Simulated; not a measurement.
# TlO6YSr2, r2SCAN with spin-orbit coupling: a self-consistent calculation at fixed positions

Program: an electronic-structure code (development build), plane waves with its own PAW datasets. The cell is a known structure type with other elements put in, at an estimated volume. It was generated, and needn't be a real material.

## Input

Lengths are in Å, energies in eV and positions fractional. Keys for the starting density, mixing and convergence are left out.

```yaml
crystal:
  lattice:
    - [0.0, 4.183514, 4.183514]
    - [4.183514, 0.0, 4.183514]
    - [4.183514, 4.183514, 0.0]
  atoms:
    - { symbol: Tl, position: [0.0, 0.0, 0.0] }
    - { symbol: O, position: [0.75, 0.25, 0.25] }
    - { symbol: O, position: [0.25, 0.75, 0.25] }
    - { symbol: O, position: [0.25, 0.75, 0.75] }
    - { symbol: O, position: [0.75, 0.25, 0.75] }
    - { symbol: O, position: [0.25, 0.25, 0.75] }
    - { symbol: O, position: [0.75, 0.75, 0.25] }
    - { symbol: "Y", position: [0.5, 0.5, 0.5] }
    - { symbol: Sr, position: [0.25, 0.25, 0.25] }
    - { symbol: Sr, position: [0.75, 0.75, 0.75] }
kpoints:
  mp_grid: { grid: [4, 4, 4], shift: [0.0, 0.0, 0.0] }
magnetization:
  noncollinear: true
  spin_orbit: true
scf:
  occupations: { method: methfessel_paxton, width: 0.2081 }
hamiltonian:
  pseudopotentials: { kind: paw_fr }
  xc: r2scan
basis:
  ecutwfc: 500
```

## Result

- Free energy: -25798.7808 eV per cell, -2579.8781 eV per atom (its zero depends on the PAW datasets)
- Energy extrapolated to zero smearing: -25798.7657 eV per cell
- Valence electrons: 80
- k-points at the start of the run: 8
- Spin: spinor wavefunctions, with every site's spin moment under 0.01 μB

Electrons near each atom are the smooth valence density's integral over a sphere (radii in Å: Tl 1.40, O 0.95, Y 1.40, Sr 1.40). The spheres may overlap, only waves up to 11 Å⁻¹ are summed, and the values aren't ionic charges.

| Atom | Electrons |
|---|---|
| Tl 1 | 11.79 |
| O 2 | 5.68 |
| O 3 | 5.68 |
| O 4 | 5.68 |
| O 5 | 5.68 |
| O 6 | 5.68 |
| O 7 | 5.68 |
| Y 8 | 9.65 |
| Sr 9 | 7.92 |
| Sr 10 | 7.92 |

Long-wave Fourier components of the smooth valence density, as its integral over the cell times exp(-iG·r), in electrons:

| h k l | d, Å | Re | Im |
|---|---|---|---|
| 0 0 1 | 4.831 | 1.84 | 0.00 |
| 0 1 0 | 4.831 | 1.84 | 0.00 |
| 1 0 0 | 4.831 | 1.84 | 0.00 |
| 1 1 1 | 4.831 | 1.84 | 0.00 |
| 0 1 1 | 4.184 | 14.1 | 0.00 |
| 1 0 1 | 4.184 | 14.1 | 0.00 |
| 1 1 0 | 4.184 | 14.1 | 0.00 |
| 0 1 -1 | 2.958 | 11.9 | 0.00 |
| 1 0 -1 | 2.958 | 11.9 | 0.00 |
| 1 1 2 | 2.958 | 11.9 | 0.00 |
| 1 2 1 | 2.958 | 11.9 | 0.00 |
| 1 -1 0 | 2.958 | 11.9 | 0.00 |
| 2 1 1 | 2.958 | 11.9 | 0.00 |
| 0 1 2 | 2.523 | 1.34 | 0.00 |

A later search on this cell and these settings reached a state 13 meV per atom lower, so the state above isn't the ground state.
